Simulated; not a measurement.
# Lu2Sc2Se6, PBE: a self-consistent calculation at fixed positions

Program: an electronic-structure code (development build), plane waves with its own PAW datasets. The cell is a known structure type with other elements put in, then strained and with its atoms displaced. It was generated, and needn't be a real material.

## Input

Lengths are in Å, energies in eV and positions fractional. Keys for the starting density, mixing and convergence are left out.

```yaml
crystal:
  lattice:
    - [3.97967, -0.041474, -0.075549]
    - [2.056802, -6.398648, -0.071723]
    - [0.184943, -0.05147, -9.750554]
  atoms:
    - { symbol: Lu, position: [0.729929, 0.504193, 0.765437] }
    - { symbol: Lu, position: [0.24378, 0.490416, 0.266271] }
    - { symbol: Sc, position: [0.001493, 0.003648, 0.997953] }
    - { symbol: Sc, position: [0.976956, 0.001359, 0.505375] }
    - { symbol: Se, position: [0.353993, 0.266955, 0.935072] }
    - { symbol: Se, position: [0.656552, 0.686889, 0.451251] }
    - { symbol: Se, position: [0.628754, 0.701334, 0.063346] }
    - { symbol: Se, position: [0.322647, 0.282811, 0.550676] }
    - { symbol: Se, position: [0.089988, 0.818893, 0.756412] }
    - { symbol: Se, position: [0.89825, 0.160343, 0.264929] }
kpoints:
  mp_grid: { grid: [5, 3, 2], shift: [0.0, 0.0, 0.0] }
magnetization:
  spin_polarized: false
scf:
  occupations: { method: fermi_dirac, width: 0.0173 }
  lower_state_search: "off"
hamiltonian:
  pseudopotentials: { kind: paw }
  xc: pbe
basis:
  ecutwfc: 420
```

## Result

- Free energy: -66567.3898 eV per cell, -6656.7390 eV per atom (its zero depends on the PAW datasets)
- Energy extrapolated to zero smearing: -66567.3898 eV per cell
- Valence electrons: 168
- k-points at the start of the run: 16
- Spin: not polarised

Electrons near each atom are the smooth valence density's integral over a sphere (radii in Å: Lu 1.40, Sc 1.40, Se 1.40). The spheres may overlap, only waves up to 11 Å⁻¹ are summed, and the values aren't ionic charges.

| Atom | Electrons |
|---|---|
| Lu 1 | 22.67 |
| Lu 2 | 22.67 |
| Sc 3 | 9.46 |
| Sc 4 | 9.48 |
| Se 5 | 15.11 |
| Se 6 | 15.04 |
| Se 7 | 15.04 |
| Se 8 | 15.06 |
| Se 9 | 15.17 |
| Se 10 | 15.14 |

Long-wave Fourier components of the smooth valence density, as its integral over the cell times exp(-iG·r), in electrons:

| h k l | d, Å | Re | Im |
|---|---|---|---|
| 0 0 1 | 9.745 | -1.94 | 0.84 |
| 0 1 0 | 6.377 | -26.7 | -1.53 |
| 0 1 1 | 5.360 | -5.26 | 2.52 |
| 0 1 -1 | 5.311 | 9.79 | 1.38 |
| 0 0 2 | 4.872 | -10.2 | 11.6 |
| 0 1 2 | 3.890 | 36.4 | -6.97 |
| 0 1 -2 | 3.853 | 26.4 | 4.71 |
| 1 1 0 | 3.819 | 5.00 | -2.06 |
| 1 0 0 | 3.775 | 4.87 | -0.08 |
| 1 1 1 | 3.604 | 15.2 | -3.09 |
| 1 0 1 | 3.559 | -13.4 | 0.10 |
| 1 1 -1 | 3.509 | -11.4 | -4.55 |
| 1 0 -1 | 3.481 | 5.93 | 3.12 |
| 0 0 3 | 3.248 | -3.34 | 0.86 |

This state isn't known to be the ground state.
